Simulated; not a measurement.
# CuCdF3, HSE06: a self-consistent calculation at fixed positions

Program: an electronic-structure code (development build), plane waves with its own PAW datasets. The cell is a known structure type with other elements put in, at an estimated volume. It was generated, and needn't be a real material.

## Input

Lengths are in Å, energies in eV and positions fractional. Keys for the starting density, mixing and convergence are left out.

```yaml
crystal:
  lattice:
    - [3.923884, 0.0, 0.0]
    - [0.0, 3.923884, 0.0]
    - [0.0, 0.0, 3.923884]
  atoms:
    - { symbol: Cu, position: [0.5, 0.5, 0.5], spin: 1.0 }
    - { symbol: Cd, position: [0.0, 0.0, 0.0] }
    - { symbol: F, position: [0.5, 0.5, 0.0] }
    - { symbol: F, position: [0.0, 0.5, 0.5] }
    - { symbol: F, position: [0.5, 0.0, 0.5] }
kpoints:
  mp_grid: { grid: [3, 3, 3], shift: [0, 0, 0] }
magnetization:
  spin_polarized: true
scf:
  occupations: { method: cold, width: 0.1419 }
hamiltonian:
  pseudopotentials: { kind: paw }
  xc: hse06
basis:
  ecutwfc: 420
```

## Result

The hybrid ran on the mesh above. Its free energy and density were then corrected to a 5×5×5 mesh, by adding the change that a PBE run showed between the two meshes.

- Free energy: -17305.2229 eV per cell, -3461.0446 eV per atom (its zero depends on the PAW datasets)
- Valence electrons: 60
- Spin: collinear
- Total spin moment of the cell: about 0.7 μB

Electrons near each atom are the smooth valence density's integral over a sphere (radii in Å: Cu 1.40, Cd 1.40, F 0.96). The spheres may overlap, only waves up to 11 Å⁻¹ are summed, and the values aren't ionic charges. The spin moments are the program's own, from other spheres that don't overlap.

| Atom | Electrons | Spin moment, μB |
|---|---|---|
| Cu 1 | 19.25 | 0.57 |
| Cd 2 | 18.30 | 0.05 |
| F 3 | 6.77 | 0.03 |
| F 4 | 6.77 | 0.03 |
| F 5 | 6.75 | 0.08 |

Long-wave Fourier components of the smooth valence density, as its integral over the cell times exp(-iG·r), in electrons:

| h k l | d, Å | Re | Im |
|---|---|---|---|
| 0 0 1 | 3.924 | -6.62 | 0.00 |
| 0 1 0 | 3.924 | -6.69 | 0.00 |
| 1 0 0 | 3.924 | -6.62 | 0.00 |
| 0 1 1 | 2.775 | 21.5 | 0.00 |
| 0 1 -1 | 2.775 | 21.5 | 0.00 |
| 1 0 1 | 2.775 | 21.4 | 0.00 |
| 1 0 -1 | 2.775 | 21.4 | 0.00 |
| 1 1 0 | 2.775 | 21.5 | 0.00 |
| 1 -1 0 | 2.775 | 21.5 | 0.00 |
| 1 1 1 | 2.265 | 11.8 | 0.00 |
| 1 1 -1 | 2.265 | 11.8 | 0.00 |
| 1 -1 1 | 2.265 | 11.8 | 0.00 |
| 1 -1 -1 | 2.265 | 11.8 | 0.00 |
| 0 0 2 | 1.962 | 32.2 | 0.00 |

This state isn't known to be the ground state.
